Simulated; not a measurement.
# Sc2Pd4Ga2Y2As2, r2SCAN: a self-consistent calculation at fixed positions

Program: an electronic-structure code (development build), plane waves with its own PAW datasets. The cell is a stack of two films. It was generated, and needn't be a real material.

## Input

Lengths are in Å, energies in eV and positions fractional. Keys for the starting density, mixing and convergence are left out.

```yaml
crystal:
  lattice:
    - [4.309388, 0.104689, -0.029585]
    - [2.245357, 3.788311, -0.034111]
    - [-0.100735, -0.075955, 14.544622]
  atoms:
    - { symbol: Sc, position: [0.238779, 0.12826, 0.027131] }
    - { symbol: Sc, position: [0.541722, 0.424871, 0.308882] }
    - { symbol: Pd, position: [0.255916, 0.114951, 0.237236] }
    - { symbol: Pd, position: [0.591493, 0.453913, 0.503197] }
    - { symbol: Pd, position: [0.597501, 0.437132, 0.091816] }
    - { symbol: Pd, position: [0.92781, 0.777994, 0.366806] }
    - { symbol: Ga, position: [0.841058, 0.824602, 0.17681] }
    - { symbol: Ga, position: [0.230854, 0.109204, 0.430122] }
    - { symbol: "Y", position: [0.550811, 0.583912, 0.723115] }
    - { symbol: "Y", position: [0.882373, 0.829441, 0.92506] }
    - { symbol: As, position: [0.958809, 0.833284, 0.639361] }
    - { symbol: As, position: [0.198292, 0.176095, 0.841425] }
kpoints:
  mp_grid: { grid: [5, 5, 2], shift: [0.0, 0.5, 0.0] }
magnetization:
  spin_polarized: false
scf:
  occupations: { method: fermi_dirac }
  lower_state_search: "off"
hamiltonian:
  pseudopotentials: { kind: paw }
  xc: r2scan
basis:
  ecutwfc: 500
```

## Result

- Free energy: -57261.1831 eV per cell, -4771.7653 eV per atom (its zero depends on the PAW datasets)
- Energy extrapolated to zero smearing: -57261.0879 eV per cell
- Valence electrons: 172
- k-points at the start of the run: 26
- Spin: not polarised

Electrons near each atom are the smooth valence density's integral over a sphere (radii in Å: Sc 1.40, Pd 1.40, Ga 1.40, Y 1.40, As 1.40). The spheres may overlap, only waves up to 11 Å⁻¹ are summed, and the values aren't ionic charges.

| Atom | Electrons |
|---|---|
| Sc 1 | 9.79 |
| Sc 2 | 9.86 |
| Pd 3 | 17.50 |
| Pd 4 | 17.15 |
| Pd 5 | 17.41 |
| Pd 6 | 17.50 |
| Ga 7 | 12.24 |
| Ga 8 | 12.08 |
| Y 9 | 8.98 |
| Y 10 | 9.02 |
| As 11 | 14.15 |
| As 12 | 14.43 |

Long-wave Fourier components of the smooth valence density, as its integral over the cell times exp(-iG·r), in electrons:

| h k l | d, Å | Re | Im |
|---|---|---|---|
| 0 0 1 | 14.543 | -6.29 | -29.7 |
| 0 0 2 | 7.271 | -3.87 | 4.38 |
| 0 0 3 | 4.848 | -3.71 | -8.14 |
| 1 1 0 | 3.810 | 2.62 | -2.94 |
| 0 1 0 | 3.732 | 6.37 | -2.15 |
| 1 1 -1 | 3.701 | -16.8 | -12.6 |
| 1 1 1 | 3.671 | -9.93 | -2.56 |
| 1 0 0 | 3.654 | 2.68 | -1.06 |
| 0 0 4 | 3.636 | -9.39 | 3.71 |
| 0 1 -1 | 3.624 | 11.9 | -8.89 |
| 0 1 1 | 3.607 | 1.59 | -14.4 |
| 1 0 -1 | 3.549 | -3.47 | -11.1 |
| 1 0 1 | 3.538 | 0.33 | 1.06 |
| 1 1 -2 | 3.399 | 9.51 | 16.0 |

This state isn't known to be the ground state.
